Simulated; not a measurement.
# Co2B6Ho2, a composed functional: a self-consistent calculation at fixed positions

Program: an electronic-structure code (development build), plane waves with its own PAW datasets. The cell is a known structure type with other elements put in, at an estimated volume. It was generated, and needn't be a real material.

## Input

Lengths are in Å, energies in eV and positions fractional. Keys for the starting density, mixing and convergence are left out.

```yaml
crystal:
  lattice:
    - [3.30599, 0.0, 0.0]
    - [1.652995, -9.542785, 0.0]
    - [0.0, 0.0, -3.240741]
  atoms:
    - { symbol: Co, position: [0.205, 0.59, 0.75] }
    - { symbol: Co, position: [0.795, 0.41, 0.25] }
    - { symbol: B, position: [0.653, 0.694, 0.75] }
    - { symbol: B, position: [0.347, 0.306, 0.25] }
    - { symbol: Ho, position: [0.928, 0.144, 0.75] }
    - { symbol: Ho, position: [0.072, 0.856, 0.25] }
    - { symbol: B, position: [0.326, 0.348, 0.75] }
    - { symbol: B, position: [0.674, 0.652, 0.25] }
    - { symbol: B, position: [0.525, 0.95, 0.75] }
    - { symbol: B, position: [0.475, 0.05, 0.25] }
kpoints:
  mp_grid: { grid: [6, 2, 6], shift: [0.0, 0.0, 0.5] }
magnetization:
  spin_polarized: false
scf:
  occupations: { method: fermi_dirac }
  lower_state_search: "off"
hamiltonian:
  pseudopotentials: { kind: paw }
  xc: { exchange: b88, correlation: lda }
basis:
  ecutwfc: 420
```

## Result

- Free energy: -34140.3766 eV per cell, -3414.0377 eV per atom (its zero depends on the PAW datasets)
- Energy extrapolated to zero smearing: -34139.7978 eV per cell
- Valence electrons: 94
- k-points at the start of the run: 24
- Spin: not polarised

Electrons near each atom are the smooth valence density's integral over a sphere (radii in Å: Co 1.39, B 1.15, Ho 1.40). The spheres may overlap, only waves up to 11 Å⁻¹ are summed, and the values aren't ionic charges.

| Atom | Electrons |
|---|---|
| Co 1 | 17.07 |
| Co 2 | 17.07 |
| B 3 | 3.48 |
| B 4 | 3.48 |
| Ho 5 | 19.42 |
| Ho 6 | 19.42 |
| B 7 | 3.24 |
| B 8 | 3.24 |
| B 9 | 3.09 |
| B 10 | 3.09 |

Long-wave Fourier components of the smooth valence density, as its integral over the cell times exp(-iG·r), in electrons:

| h k l | d, Å | Re | Im |
|---|---|---|---|
| 0 1 0 | 9.543 | -2.93 | 0.00 |
| 0 2 0 | 4.771 | 3.33 | 0.00 |
| 1 0 0 | 3.257 | 26.7 | 0.00 |
| 1 1 0 | 3.257 | 26.7 | 0.00 |
| 0 3 0 | 3.181 | -14.7 | 0.00 |
| 0 1 1 | 3.069 | 6.71 | 0.00 |
| 0 1 -1 | 3.069 | -6.71 | 0.00 |
| 1 2 0 | 2.933 | -10.1 | 0.00 |
| 1 -1 0 | 2.933 | -10.1 | 0.00 |
| 0 2 1 | 2.681 | 43.8 | 0.00 |
| 0 2 -1 | 2.681 | -43.8 | 0.00 |
| 1 3 0 | 2.499 | 4.43 | 0.00 |
| 1 -2 0 | 2.499 | 4.43 | 0.00 |
| 0 4 0 | 2.386 | -34.7 | 0.00 |

This state isn't known to be the ground state.
